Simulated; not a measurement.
# Au2Rb2I6, PBE: a self-consistent calculation at fixed positions

Program: an electronic-structure code (development build), plane waves with its own PAW datasets. The cell matches entry 2206809 of the Crystallography Open Database, at 1.009 times its volume per atom.

## Input

Lengths are in Å, energies in eV and positions fractional. Keys for the starting density, mixing and convergence are left out.

```yaml
crystal:
  lattice:
    - [3.382231, 3.978411, 5.920379]
    - [3.382231, -3.978411, 5.920379]
    - [8.752303, 0.0, 0.0]
  atoms:
    - { symbol: Au, position: [0.0, 0.0, 0.0] }
    - { symbol: Au, position: [0.5, 0.5, 0.5] }
    - { symbol: Rb, position: [0.7328, 0.7328, 0.7643] }
    - { symbol: Rb, position: [0.2672, 0.2672, 0.2357] }
    - { symbol: I, position: [0.27012, 0.80132, 0.18228] }
    - { symbol: I, position: [0.19868, 0.72988, 0.81772] }
    - { symbol: I, position: [0.72988, 0.19868, 0.81772] }
    - { symbol: I, position: [0.80132, 0.27012, 0.18228] }
    - { symbol: I, position: [0.71716, 0.71716, 0.35074] }
    - { symbol: I, position: [0.28284, 0.28284, 0.64926] }
kpoints:
  mp_grid: { grid: [3, 3, 3], shift: [0.5, 0.5, 0.5] }
magnetization:
  spin_polarized: false
scf:
  occupations: { method: fermi_dirac }
  lower_state_search: "off"
hamiltonian:
  pseudopotentials: { kind: paw }
  xc: pbe
basis:
  ecutwfc: 420
```

## Result

- Free energy: -77917.5900 eV per cell, -7791.7590 eV per atom (its zero depends on the PAW datasets)
- Energy extrapolated to zero smearing: -77917.5871 eV per cell
- Valence electrons: 158
- k-points at the start of the run: 10
- Spin: not polarised

Electrons near each atom are the smooth valence density's integral over a sphere (radii in Å: Au 1.40, Rb 1.40, I 1.40). The spheres may overlap, only waves up to 11 Å⁻¹ are summed, and the values aren't ionic charges.

| Atom | Electrons |
|---|---|
| Au 1 | 17.87 |
| Au 2 | 17.82 |
| Rb 3 | 7.43 |
| Rb 4 | 7.43 |
| I 5 | 15.09 |
| I 6 | 15.09 |
| I 7 | 15.09 |
| I 8 | 15.09 |
| I 9 | 15.13 |
| I 10 | 15.13 |

Long-wave Fourier components of the smooth valence density, as the integral over the cell of the density times exp(-iG·r), in electrons:

| h k l | d, Å | Re | Im |
|---|---|---|---|
| 0 0 1 | 7.600 | 8.57 | 0.00 |
| 0 1 0 | 6.604 | -2.08 | 0.00 |
| 1 0 0 | 6.604 | -2.08 | 0.00 |
| 1 1 1 | 6.483 | 6.94 | 0.00 |
| 1 1 0 | 5.920 | 45.3 | 0.00 |
| 0 1 1 | 5.850 | 46.7 | 0.00 |
| 1 0 1 | 5.850 | 46.7 | 0.00 |
| 0 1 -1 | 4.417 | 27.2 | 0.00 |
| 1 0 -1 | 4.417 | 27.2 | 0.00 |
| 1 1 2 | 4.316 | 10.6 | 0.00 |
| 1 -1 0 | 3.978 | 15.5 | 0.00 |
| 1 2 1 | 3.946 | 12.9 | 0.00 |
| 2 1 1 | 3.946 | 12.9 | 0.00 |
| 1 1 -1 | 3.838 | 54.8 | 0.00 |

This state isn't known to be the ground state.
